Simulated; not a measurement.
# La2Co2AlC, r2SCAN: a self-consistent calculation at fixed positions

Program: an electronic-structure code (development build), plane waves with its own PAW datasets. The cell is strained, with displaced atoms. It was generated, and needn't be a real material.

## Input

Lengths are in Å, energies in eV and positions fractional. Keys for the starting density, mixing and convergence are left out.

```yaml
crystal:
  lattice:
    - [-2.192083, 3.12968, 4.513125]
    - [4.302409, 0.027549, -0.056162]
    - [2.232352, 3.241586, -4.569877]
  atoms:
    - { symbol: La, position: [0.194929, 0.684179, 0.818606] }
    - { symbol: La, position: [0.812924, 0.310196, 0.188955] }
    - { symbol: Co, position: [0.286673, 0.003779, 0.286088] }
    - { symbol: Co, position: [0.709099, 0.000226, 0.699315] }
    - { symbol: Al, position: [0.506444, 0.496083, 0.499548] }
    - { symbol: C, position: [0.006866, 0.989378, 0.994174] }
kpoints:
  mp_grid: { grid: [4, 5, 4], shift: [0.0, 0.5, 0.5] }
magnetization:
  spin_polarized: false
scf:
  occupations: { method: fermi_dirac }
  lower_state_search: "off"
hamiltonian:
  pseudopotentials: { kind: paw }
  xc: r2scan
basis:
  ecutwfc: 500
```

## Result

- Free energy: -23585.9938 eV per cell, -3930.9990 eV per atom (its zero depends on the PAW datasets)
- Energy extrapolated to zero smearing: -23585.9179 eV per cell
- Valence electrons: 63
- k-points at the start of the run: 40
- Spin: not polarised

Electrons near each atom are the smooth valence density's integral over a sphere (radii in Å: La 1.40, Co 1.39, Al 1.40, C 1.06). The spheres may overlap, only waves up to 11 Å⁻¹ are summed, and the values aren't ionic charges.

| Atom | Electrons |
|---|---|
| La 1 | 8.19 |
| La 2 | 8.18 |
| Co 3 | 16.99 |
| Co 4 | 16.92 |
| Al 5 | 2.17 |
| C 6 | 3.82 |

Long-wave Fourier components of the smooth valence density, as its integral over the cell times exp(-iG·r), in electrons:

| h k l | d, Å | Re | Im |
|---|---|---|---|
| 0 0 1 | 5.249 | -0.70 | -0.40 |
| 1 0 0 | 5.160 | -0.37 | -0.30 |
| 1 0 -1 | 4.512 | 24.9 | -1.29 |
| 1 -1 -1 | 3.923 | 25.8 | -0.83 |
| 0 1 0 | 3.843 | 25.6 | -0.27 |
| 0 1 1 | 3.585 | -14.4 | 0.12 |
| 1 -1 0 | 3.544 | -12.9 | -0.10 |
| 1 0 1 | 3.185 | -10.6 | -1.83 |
| 1 -1 -2 | 2.852 | 0.20 | 0.08 |
| 2 -1 -1 | 2.803 | 2.74 | -0.64 |
| 0 1 -1 | 2.771 | 1.05 | 0.64 |
| 1 1 0 | 2.764 | 1.34 | 0.01 |
| 1 0 -2 | 2.739 | -11.5 | 0.19 |
| 2 0 -1 | 2.701 | -9.23 | 0.02 |

This state isn't known to be the ground state.
